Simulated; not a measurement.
# Nb2MnSr3O9, a composed functional: a self-consistent calculation at fixed positions

Program: an electronic-structure code (development build), plane waves with its own PAW datasets. The cell is a known structure type with other elements put in, at an estimated volume. It was generated, and needn't be a real material.

## Input

Lengths are in Å, energies in eV and positions fractional. Keys for the starting density, mixing and convergence are left out.

```yaml
crystal:
  lattice:
    - [2.82941167, 4.90067328, 0.0]
    - [-2.82940269, 4.90067328, 0.0]
    - [0.0, 0.0, 6.95480978]
  atoms:
    - { symbol: Nb, position: [0.3333, 0.3334, 0.174] }
    - { symbol: Nb, position: [0.6667, 0.6666, 0.826] }
    - { symbol: Mn, position: [0.0, 0.0, 0.5] }
    - { symbol: Sr, position: [0.0, 0.0, 0.0] }
    - { symbol: Sr, position: [0.3333, 0.3334, 0.6659] }
    - { symbol: Sr, position: [0.6667, 0.6666, 0.3341] }
    - { symbol: O, position: [0.5, 0.5, 0.0] }
    - { symbol: O, position: [0.0, 0.5, 0.0] }
    - { symbol: O, position: [0.5, 0.0, 0.0] }
    - { symbol: O, position: [0.1732, 0.1732, 0.3216] }
    - { symbol: O, position: [0.6536, 0.1732, 0.3216] }
    - { symbol: O, position: [0.1732, 0.6536, 0.3216] }
    - { symbol: O, position: [0.3464, 0.8268, 0.6784] }
    - { symbol: O, position: [0.8268, 0.8268, 0.6784] }
    - { symbol: O, position: [0.8268, 0.3464, 0.6784] }
kpoints:
  mp_grid: { grid: [4, 4, 3], shift: [0.0, 0.0, 0.0] }
magnetization:
  spin_polarized: false
scf:
  occupations: { method: tetrahedron }
  lower_state_search: "off"
hamiltonian:
  pseudopotentials: { kind: paw }
  xc: { exchange: pbe, correlation: lyp }
basis:
  ecutwfc: 420
```

## Result

- Free energy: -28762.4400 eV per cell, -1917.4960 eV per atom (its zero depends on the PAW datasets)
- Valence electrons: 125
- k-points at the start of the run: 17
- Spin: not polarised

Electrons near each atom are the smooth valence density's integral over a sphere (radii in Å: Nb 1.40, Mn 1.40, Sr 1.40, O 0.95). The spheres may overlap, only waves up to 11 Å⁻¹ are summed, and the values aren't ionic charges.

| Atom | Electrons |
|---|---|
| Nb 1 | 12.51 |
| Nb 2 | 12.51 |
| Mn 3 | 14.61 |
| Sr 4 | 8.02 |
| Sr 5 | 8.00 |
| Sr 6 | 8.00 |
| O 7 | 5.79 |
| O 8 | 5.79 |
| O 9 | 5.79 |
| O 10 | 5.77 |
| O 11 | 5.77 |
| O 12 | 5.77 |
| O 13 | 5.77 |
| O 14 | 5.77 |
| O 15 | 5.77 |

Long-wave Fourier components of the smooth valence density, as its integral over the cell times exp(-iG·r), in electrons:

| h k l | d, Å | Re | Im |
|---|---|---|---|
| 0 0 1 | 6.955 | -1.34 | 0.00 |
| 1 0 0 | 4.901 | 1.53 | 0.00 |
| 1 1 0 | 4.901 | 1.53 | 0.00 |
| 0 1 0 | 4.901 | 1.52 | 0.00 |
| 1 0 1 | 4.006 | -26.4 | 0.00 |
| 1 0 -1 | 4.006 | -0.54 | 0.00 |
| 1 1 1 | 4.006 | -0.54 | 0.00 |
| 1 1 -1 | 4.006 | -26.4 | 0.00 |
| 0 1 1 | 4.006 | -26.4 | 0.00 |
| 0 1 -1 | 4.006 | -0.54 | 0.00 |
| 0 0 2 | 3.477 | -1.17 | 0.00 |
| 1 0 2 | 2.836 | 4.92 | 0.00 |
| 1 0 -2 | 2.836 | 22.6 | 0.00 |
| 1 1 2 | 2.836 | 22.6 | 0.00 |

This state isn't known to be the ground state.
